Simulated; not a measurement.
# S8Ga2Sc3Na, a composed functional: a self-consistent calculation at fixed positions

Program: an electronic-structure code (development build), plane waves with its own PAW datasets. The cell is a known structure type with other elements put in, at an estimated volume. It was generated, and needn't be a real material.

## Input

Lengths are in Å, energies in eV and positions fractional. Keys for the starting density, mixing and convergence are left out.

```yaml
crystal:
  lattice:
    - [7.553785, 0.0, 0.0]
    - [-3.776893, 6.541771, 0.0]
    - [0.0, 0.0, 6.088053]
  atoms:
    - { symbol: S, position: [0.33333, 0.66667, 0.76685] }
    - { symbol: S, position: [0.66667, 0.33333, 0.23315] }
    - { symbol: S, position: [0.65026, 0.82513, 0.23565] }
    - { symbol: S, position: [0.17487, 0.82513, 0.23565] }
    - { symbol: S, position: [0.17487, 0.34974, 0.23565] }
    - { symbol: S, position: [0.82513, 0.65026, 0.76435] }
    - { symbol: S, position: [0.82513, 0.17487, 0.76435] }
    - { symbol: S, position: [0.34974, 0.17487, 0.76435] }
    - { symbol: Ga, position: [0.33333, 0.66667, 0.39265] }
    - { symbol: Ga, position: [0.66667, 0.33333, 0.60735] }
    - { symbol: Sc, position: [0.5, 0.0, 0.0] }
    - { symbol: Sc, position: [0.0, 0.5, 0.0] }
    - { symbol: Sc, position: [0.5, 0.5, 0.0] }
    - { symbol: Na, position: [0.0, 0.0, 0.5] }
kpoints:
  mp_grid: { grid: [3, 3, 3], shift: [0.0, 0.0, 0.0] }
magnetization:
  spin_polarized: false
scf:
  occupations: { method: fermi_dirac }
  lower_state_search: "off"
hamiltonian:
  pseudopotentials: { kind: paw }
  xc: { exchange: r2scan, correlation: pbe }
basis:
  ecutwfc: 500
```

## Result

- Free energy: -22761.0984 eV per cell, -1625.7927 eV per atom (its zero depends on the PAW datasets)
- Energy extrapolated to zero smearing: -22761.0984 eV per cell
- Valence electrons: 116
- k-points at the start of the run: 7
- Spin: not polarised

Electrons near each atom are the smooth valence density's integral over a sphere (radii in Å: S 1.32, Ga 1.40, Sc 1.40, Na 1.40). The spheres may overlap, only waves up to 11 Å⁻¹ are summed, and the values aren't ionic charges.

| Atom | Electrons |
|---|---|
| S 1 | 5.50 |
| S 2 | 5.50 |
| S 3 | 5.46 |
| S 4 | 5.46 |
| S 5 | 5.46 |
| S 6 | 5.46 |
| S 7 | 5.46 |
| S 8 | 5.46 |
| Ga 9 | 12.33 |
| Ga 10 | 12.33 |
| Sc 11 | 9.52 |
| Sc 12 | 9.52 |
| Sc 13 | 9.52 |
| Na 14 | 8.29 |

Long-wave Fourier components of the smooth valence density, as its integral over the cell times exp(-iG·r), in electrons:

| h k l | d, Å | Re | Im |
|---|---|---|---|
| 0 1 0 | 6.542 | -14.7 | 0.00 |
| 1 0 0 | 6.542 | -14.7 | 0.00 |
| 1 -1 0 | 6.542 | -14.7 | 0.00 |
| 0 0 1 | 6.088 | 5.16 | 0.00 |
| 0 1 1 | 4.457 | 4.88 | 0.00 |
| 0 1 -1 | 4.457 | -20.1 | 0.00 |
| 1 -1 1 | 4.457 | 4.88 | 0.00 |
| 1 -1 -1 | 4.457 | -20.1 | 0.00 |
| 1 0 1 | 4.457 | -20.1 | 0.00 |
| 1 0 -1 | 4.457 | 4.88 | 0.00 |
| 1 1 0 | 3.777 | 19.9 | 0.00 |
| 1 -2 0 | 3.777 | 19.9 | 0.00 |
| 2 -1 0 | 3.777 | 19.9 | 0.00 |
| 0 2 0 | 3.271 | 5.24 | 0.00 |

This state isn't known to be the ground state.
